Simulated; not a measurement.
# BiBa2Sb2, PBE: a self-consistent calculation at fixed positions

Program: an electronic-structure code (development build), plane waves with its own PAW datasets. The cell matches entry 4311687 of the Crystallography Open Database, at 1.032 times its volume per atom.

## Input

Lengths are in Å, energies in eV and positions fractional. Keys for the starting density, mixing and convergence are left out.

```yaml
crystal:
  lattice:
    - [-2.4269, 3.884879, 5.002771]
    - [4.8538, 0.0, 0.0]
    - [2.4269, 3.884879, -5.002771]
  atoms:
    - { symbol: Bi, position: [0.0, 0.0, 0.0] }
    - { symbol: Ba, position: [0.72021, 0.22021, 0.27979] }
    - { symbol: Ba, position: [0.27979, 0.77979, 0.72021] }
    - { symbol: Sb, position: [0.7016, 0.5, 0.7016] }
    - { symbol: Sb, position: [0.2984, 0.5, 0.2984] }
kpoints:
  mp_grid: { grid: [3, 4, 3], shift: [0.0, 0.5, 0.0] }
magnetization:
  spin_polarized: false
scf:
  occupations: { method: fermi_dirac }
  lower_state_search: "off"
hamiltonian:
  pseudopotentials: { kind: paw }
  xc: pbe
basis:
  ecutwfc: 420
```

## Result

- Free energy: -37268.9667 eV per cell, -7453.7933 eV per atom (its zero depends on the PAW datasets)
- Energy extrapolated to zero smearing: -37268.9304 eV per cell
- Valence electrons: 65
- k-points at the start of the run: 12
- Spin: not polarised

Electrons near each atom are the smooth valence density's integral over a sphere (radii in Å: Bi 1.40, Ba 1.40, Sb 1.40). The spheres may overlap, only waves up to 11 Å⁻¹ are summed, and the values aren't ionic charges.

| Atom | Electrons |
|---|---|
| Bi 1 | 12.78 |
| Ba 2 | 7.36 |
| Ba 3 | 7.36 |
| Sb 4 | 13.09 |
| Sb 5 | 13.09 |

Long-wave Fourier components of the smooth valence density, as its integral over the cell times exp(-iG·r), in electrons:

| h k l | d, Å | Re | Im |
|---|---|---|---|
| 0 0 1 | 6.137 | 2.09 | 0.00 |
| 1 0 0 | 6.137 | 2.09 | 0.00 |
| 1 0 -1 | 5.003 | 23.9 | 0.00 |
| 0 1 0 | 4.367 | -9.97 | 0.00 |
| 1 -1 -1 | 4.367 | -9.98 | 0.00 |
| 0 1 1 | 4.117 | 6.43 | 0.00 |
| 1 -1 0 | 4.117 | 6.43 | 0.00 |
| 1 0 1 | 3.885 | 2.36 | 0.00 |
| 0 1 -1 | 3.179 | 20.9 | 0.00 |
| 1 1 0 | 3.179 | 20.9 | 0.00 |
| 1 -1 -2 | 3.179 | 20.9 | 0.00 |
| 2 -1 -1 | 3.179 | 20.9 | 0.00 |
| 0 0 2 | 3.068 | -13.5 | 0.00 |
| 2 0 0 | 3.068 | -13.5 | 0.00 |

This state isn't known to be the ground state.
